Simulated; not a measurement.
# O6La2Mo, PBE: a self-consistent calculation at fixed positions

Program: an electronic-structure code (development build), plane waves with its own PAW datasets. The cell is disordered. It was generated, and needn't be a real material.

## Input

Lengths are in Å, energies in eV and positions fractional. Keys for the starting density, mixing and convergence are left out.

```yaml
crystal:
  lattice:
    - [4.546762, 0.029473, 0.796738]
    - [-0.337292, 6.112083, 1.083622]
    - [0.487912, 0.038859, 4.916993]
  atoms:
    - { symbol: O, position: [0.216947, 0.063763, 0.281271] }
    - { symbol: O, position: [0.228039, 0.743256, 0.256183] }
    - { symbol: O, position: [0.860852, 0.352109, 0.324595] }
    - { symbol: O, position: [0.251882, 0.940811, 0.614997] }
    - { symbol: O, position: [0.831438, 0.072904, 0.332253] }
    - { symbol: O, position: [0.534555, 0.763394, 0.520703] }
    - { symbol: La, position: [0.686137, 0.983919, 0.889605] }
    - { symbol: La, position: [0.28923, 0.367975, 0.566564] }
    - { symbol: Mo, position: [0.686459, 0.481505, 0.944428] }
kpoints:
  mp_grid: { grid: [4, 3, 4], shift: [0.5, 0.0, 0.5] }
magnetization:
  spin_polarized: false
scf:
  occupations: { method: fermi_dirac }
  lower_state_search: "off"
hamiltonian:
  pseudopotentials: { kind: paw }
  xc: pbe
basis:
  ecutwfc: 420
```

## Result

- Free energy: -20846.1865 eV per cell, -2316.2429 eV per atom (its zero depends on the PAW datasets)
- Energy extrapolated to zero smearing: -20846.0140 eV per cell
- Valence electrons: 72
- k-points at the start of the run: 24
- Spin: not polarised

Electrons near each atom are the smooth valence density's integral over a sphere (radii in Å: O 0.95, La 1.40, Mo 1.40). The spheres may overlap, only waves up to 11 Å⁻¹ are summed, and the values aren't ionic charges.

| Atom | Electrons |
|---|---|
| O 1 | 5.41 |
| O 2 | 5.38 |
| O 3 | 5.47 |
| O 4 | 5.45 |
| O 5 | 5.43 |
| O 6 | 5.39 |
| La 7 | 8.23 |
| La 8 | 8.30 |
| Mo 9 | 12.41 |

Long-wave Fourier components of the smooth valence density, as its integral over the cell times exp(-iG·r), in electrons:

| h k l | d, Å | Re | Im |
|---|---|---|---|
| 0 1 0 | 6.106 | 2.91 | -2.44 |
| 0 0 1 | 4.675 | -6.33 | -4.81 |
| 1 0 0 | 4.436 | -5.77 | 3.40 |
| 0 1 1 | 4.101 | -8.80 | -3.26 |
| 1 0 1 | 3.782 | -5.54 | 6.49 |
| 1 -1 0 | 3.710 | -2.24 | -0.15 |
| 1 1 0 | 3.478 | 8.20 | -13.5 |
| 0 1 -1 | 3.416 | -4.25 | 2.93 |
| 1 1 1 | 3.359 | -1.11 | -6.34 |
| 1 -1 1 | 3.088 | 1.32 | -2.65 |
| 0 2 0 | 3.053 | 10.0 | 7.83 |
| 1 0 -1 | 2.849 | 1.31 | 20.4 |
| 0 2 1 | 2.808 | 3.04 | 2.70 |
| 1 -1 -1 | 2.753 | -1.45 | -13.6 |

This state isn't known to be the ground state.
